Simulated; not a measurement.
# Cs2Cl6Re, PBE with spin-orbit coupling: a self-consistent calculation at fixed positions

Program: an electronic-structure code (development build), plane waves with its own PAW datasets. The cell is strained, with displaced atoms. It was generated, and needn't be a real material.

## Input

Lengths are in Å, energies in eV and positions fractional. Keys for the starting density, mixing and convergence are left out.

```yaml
crystal:
  lattice:
    - [0.015532, 5.152272, 5.299665]
    - [5.191575, 0.069376, 5.24582]
    - [5.317657, 5.22451, -0.056706]
  atoms:
    - { symbol: Cs, position: [0.258585, 0.258532, 0.233548] }
    - { symbol: Cs, position: [0.737242, 0.771122, 0.740523] }
    - { symbol: Cl, position: [0.779382, 0.240179, 0.235735] }
    - { symbol: Cl, position: [0.239484, 0.783396, 0.212742] }
    - { symbol: Cl, position: [0.22331, 0.739544, 0.78216] }
    - { symbol: Cl, position: [0.775016, 0.238285, 0.763986] }
    - { symbol: Cl, position: [0.228958, 0.228722, 0.775458] }
    - { symbol: Cl, position: [0.771722, 0.751724, 0.25098] }
    - { symbol: Re, position: [0.011315, 0.006307, 0.975052] }
kpoints:
  mp_grid: { grid: [3, 3, 3], shift: [0.0, 0.5, 0.0] }
magnetization:
  noncollinear: true
  spin_orbit: true
scf:
  occupations: { method: fermi_dirac }
hamiltonian:
  pseudopotentials: { kind: paw_fr }
  xc: pbe
basis:
  ecutwfc: 420
```

## Result

- Free energy: -28733.1790 eV per cell, -3192.5754 eV per atom (its zero depends on the PAW datasets)
- Energy extrapolated to zero smearing: -28733.0601 eV per cell
- Valence electrons: 75
- k-points at the start of the run: 14
- Spin: spinor wavefunctions, with every site's spin moment under 0.01 μB

Electrons near each atom are the smooth valence density's integral over a sphere (radii in Å: Cs 1.40, Cl 1.28, Re 1.40). The spheres may overlap, only waves up to 11 Å⁻¹ are summed, and the values aren't ionic charges.

| Atom | Electrons |
|---|---|
| Cs 1 | 6.69 |
| Cs 2 | 6.68 |
| Cl 3 | 6.17 |
| Cl 4 | 6.22 |
| Cl 5 | 6.21 |
| Cl 6 | 6.26 |
| Cl 7 | 6.25 |
| Cl 8 | 6.16 |
| Re 9 | 13.39 |

Long-wave Fourier components of the smooth valence density, as the integral over the cell of the density times exp(-iG·r), in electrons:

| h k l | d, Å | Re | Im |
|---|---|---|---|
| 0 0 1 | 6.140 | 17.3 | 1.77 |
| 1 1 1 | 6.054 | 15.3 | 0.45 |
| 1 0 0 | 6.026 | 16.6 | -0.90 |
| 0 1 0 | 5.946 | 15.4 | -0.53 |
| 1 1 0 | 5.300 | 11.1 | -1.69 |
| 0 1 1 | 5.245 | 11.1 | 1.27 |
| 1 0 1 | 5.152 | 11.5 | -2.08 |
| 1 0 -1 | 3.768 | 9.67 | -5.05 |
| 1 1 2 | 3.727 | 9.45 | 1.98 |
| 0 1 -1 | 3.695 | 9.42 | -2.43 |
| 2 1 1 | 3.694 | 9.59 | 0.76 |
| 1 2 1 | 3.689 | 9.24 | -2.57 |
| 1 -1 0 | 3.626 | 9.31 | 0.45 |
| 1 1 -1 | 3.212 | 9.68 | -2.60 |

A later search on this cell and these settings reached a state 54 meV per atom lower, so the state above isn't the ground state.
